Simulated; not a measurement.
# Re2Mn3, r2SCAN: a self-consistent calculation at fixed positions

Program: an electronic-structure code (development build), plane waves with its own PAW datasets. The cell is a crystal's, with a point defect. It was generated, and needn't be a real material.

## Input

Lengths are in Å, energies in eV and positions fractional. Keys for the starting density, mixing and convergence are left out.

```yaml
crystal:
  lattice:
    - [0.019657, 3.193009, 3.331992]
    - [3.106356, 0.014473, 3.337175]
    - [3.174964, 3.2668, -0.054134]
  atoms:
    - { symbol: Re, position: [0.991118, 0.989174, 0.023666] }
    - { symbol: Re, position: [0.245633, 0.257093, 0.229202] }
    - { symbol: Mn, position: [0.613515, 0.640936, 0.647146] }
    - { symbol: Mn, position: [0.115662, 0.626344, 0.624336] }
    - { symbol: Mn, position: [0.638131, 0.110952, 0.646283] }
kpoints:
  mp_grid: { grid: [5, 5, 5], shift: [0.0, 0.0, 0.0] }
magnetization:
  spin_polarized: false
scf:
  occupations: { method: fermi_dirac, width: 0.0511 }
  lower_state_search: "off"
hamiltonian:
  pseudopotentials: { kind: paw }
  xc: r2scan
basis:
  ecutwfc: 500
```

## Result

- Free energy: -33470.5717 eV per cell, -6694.1143 eV per atom (its zero depends on the PAW datasets)
- Energy extrapolated to zero smearing: -33470.5452 eV per cell
- Valence electrons: 75
- k-points at the start of the run: 63
- Spin: not polarised

Electrons near each atom are the smooth valence density's integral over a sphere (radii in Å: Re 1.40, Mn 1.40). The spheres may overlap, only waves up to 11 Å⁻¹ are summed, and the values aren't ionic charges.

| Atom | Electrons |
|---|---|
| Re 1 | 13.77 |
| Re 2 | 13.74 |
| Mn 3 | 15.32 |
| Mn 4 | 15.43 |
| Mn 5 | 15.50 |

Long-wave Fourier components of the smooth valence density, as its integral over the cell times exp(-iG·r), in electrons:

| h k l | d, Å | Re | Im |
|---|---|---|---|
| 0 0 1 | 3.811 | -11.2 | 15.5 |
| 1 1 1 | 3.729 | 1.30 | 0.60 |
| 0 1 0 | 3.701 | 2.84 | 0.64 |
| 1 0 0 | 3.695 | 2.54 | -0.58 |
| 1 1 0 | 3.361 | -1.02 | 12.4 |
| 1 0 1 | 3.221 | -3.69 | -12.8 |
| 0 1 1 | 3.130 | -2.10 | -11.8 |
| 0 1 -1 | 2.346 | 20.5 | -1.50 |
| 1 0 -1 | 2.307 | 19.7 | 2.29 |
| 2 1 1 | 2.305 | 2.90 | -0.99 |
| 1 1 2 | 2.276 | 19.5 | 1.28 |
| 1 2 1 | 2.274 | 3.18 | 3.59 |
| 1 -1 0 | 2.214 | 2.63 | 2.56 |
| 1 1 -1 | 2.029 | 9.57 | -8.26 |

This state isn't known to be the ground state.
